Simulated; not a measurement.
# Al2HgSe4, PBE: a self-consistent calculation at fixed positions

Program: an electronic-structure code (development build), plane waves with its own PAW datasets. The cell is a known structure type with other elements put in, at an estimated volume. It was generated, and needn't be a real material.

## Input

Lengths are in Å, energies in eV and positions fractional. Keys for the starting density, mixing and convergence are left out.

```yaml
crystal:
  lattice:
    - [0.0, 5.672424, 0.0]
    - [5.672424, 0.0, 0.0]
    - [2.836212, 2.836212, -5.302393]
  atoms:
    - { symbol: Al, position: [0.5, 0.5, 0.0] }
    - { symbol: Hg, position: [0.0, 0.0, 0.0] }
    - { symbol: Al, position: [0.75, 0.25, 0.5] }
    - { symbol: Se, position: [0.397, 0.417, 0.726] }
    - { symbol: Se, position: [0.583, 0.123, 0.274] }
    - { symbol: Se, position: [0.877, 0.857, 0.726] }
    - { symbol: Se, position: [0.143, 0.603, 0.274] }
kpoints:
  mp_grid: { grid: [4, 4, 4], shift: [0.0, 0.0, 0.5] }
magnetization:
  spin_polarized: false
scf:
  occupations: { method: gaussian, width: 0.0215 }
  lower_state_search: "off"
hamiltonian:
  pseudopotentials: { kind: paw }
  xc: pbe
basis:
  ecutwfc: 420
```

## Result

- Free energy: -36769.3725 eV per cell, -5252.7675 eV per atom (its zero depends on the PAW datasets)
- Energy extrapolated to zero smearing: -36769.3725 eV per cell
- Valence electrons: 90
- k-points at the start of the run: 12
- Spin: not polarised

Electrons near each atom are the smooth valence density's integral over a sphere (radii in Å: Al 1.40, Hg 1.40, Se 1.40). The spheres may overlap, only waves up to 11 Å⁻¹ are summed, and the values aren't ionic charges.

| Atom | Electrons |
|---|---|
| Al 1 | 2.45 |
| Hg 2 | 18.68 |
| Al 3 | 2.23 |
| Se 4 | 15.16 |
| Se 5 | 15.16 |
| Se 6 | 15.16 |
| Se 7 | 15.16 |

Long-wave Fourier components of the smooth valence density, as its integral over the cell times exp(-iG·r), in electrons:

| h k l | d, Å | Re | Im |
|---|---|---|---|
| 0 0 1 | 5.302 | 8.51 | 0.00 |
| 0 1 0 | 5.002 | 10.5 | 1.06 |
| 0 1 1 | 5.002 | 10.5 | -1.06 |
| 1 0 0 | 5.002 | 10.5 | -1.06 |
| 1 0 1 | 5.002 | 10.5 | 1.06 |
| 1 1 1 | 4.011 | 15.6 | 0.00 |
| 1 -1 0 | 4.011 | 15.6 | 0.00 |
| 1 1 0 | 3.199 | 14.3 | 44.1 |
| 1 1 2 | 3.199 | 14.3 | -44.1 |
| 1 -1 1 | 3.199 | 14.3 | 44.1 |
| 1 -1 -1 | 3.199 | 14.3 | -44.1 |
| 0 1 2 | 3.000 | 16.7 | -1.77 |
| 0 1 -1 | 3.000 | 16.7 | 1.77 |
| 1 0 2 | 3.000 | 16.7 | 1.77 |

This state isn't known to be the ground state.
